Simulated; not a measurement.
# Sc2Al2O2C2, a composed functional: a self-consistent calculation at fixed positions

Program: an electronic-structure code (development build), plane waves with its own PAW datasets. The cell is strained, with displaced atoms. It was generated, and needn't be a real material.

## Input

Lengths are in Å, energies in eV and positions fractional. Keys for the starting density, mixing and convergence are left out.

```yaml
crystal:
  lattice:
    - [1.643639, 2.858907, -0.016217]
    - [-1.660756, 2.86879, -0.007644]
    - [-0.020695, -1.951655, 10.211764]
  atoms:
    - { symbol: Sc, position: [0.96656, 0.048775, 0.002149] }
    - { symbol: Sc, position: [0.566689, 0.410085, 0.499049] }
    - { symbol: Al, position: [0.754799, 0.710404, 0.232575] }
    - { symbol: Al, position: [0.227527, 0.272227, 0.777293] }
    - { symbol: O, position: [0.211971, 0.26783, 0.629323] }
    - { symbol: O, position: [0.738491, 0.851458, 0.410753] }
    - { symbol: C, position: [0.643595, 0.609981, 0.864645] }
    - { symbol: C, position: [0.396244, 0.396544, 0.139587] }
kpoints:
  mp_grid: { grid: [6, 6, 2], shift: [0.5, 0.0, 0.5] }
magnetization:
  spin_polarized: false
scf:
  occupations: { method: gaussian, width: 0.0196 }
  lower_state_search: "off"
hamiltonian:
  pseudopotentials: { kind: paw }
  xc: { exchange: r2scan, correlation: pbe }
basis:
  ecutwfc: 500
```

## Result

- Free energy: -7010.2293 eV per cell, -876.2787 eV per atom (its zero depends on the PAW datasets)
- Energy extrapolated to zero smearing: -7010.2291 eV per cell
- Valence electrons: 48
- k-points at the start of the run: 36
- Spin: not polarised

Electrons near each atom are the smooth valence density's integral over a sphere (radii in Å: Sc 1.40, Al 1.40, O 0.95, C 1.06). The spheres may overlap, only waves up to 11 Å⁻¹ are summed, and the values aren't ionic charges.

| Atom | Electrons |
|---|---|
| Sc 1 | 9.78 |
| Sc 2 | 10.18 |
| Al 3 | 2.83 |
| Al 4 | 4.09 |
| O 5 | 5.93 |
| O 6 | 5.92 |
| C 7 | 3.91 |
| C 8 | 3.86 |

Long-wave Fourier components of the smooth valence density, as its integral over the cell times exp(-iG·r), in electrons:

| h k l | d, Å | Re | Im |
|---|---|---|---|
| 0 0 1 | 10.203 | -3.07 | 0.90 |
| 0 0 2 | 5.102 | 15.1 | -0.51 |
| 0 0 3 | 3.401 | -1.36 | -1.73 |
| 0 1 0 | 2.857 | -1.16 | -5.87 |
| 1 1 -1 | 2.853 | 1.32 | -1.28 |
| 1 0 0 | 2.840 | -2.22 | 4.24 |
| 0 1 -1 | 2.820 | 2.97 | 3.21 |
| 1 0 -1 | 2.811 | 5.10 | -2.91 |
| 1 1 0 | 2.811 | 3.67 | 1.89 |
| 1 1 -2 | 2.689 | 8.76 | 0.97 |
| 0 1 1 | 2.687 | 9.47 | -0.22 |
| 1 0 1 | 2.667 | 11.8 | -0.33 |
| 0 1 -2 | 2.598 | 11.9 | -5.40 |
| 1 0 -2 | 2.596 | 11.1 | 6.60 |

This state isn't known to be the ground state.
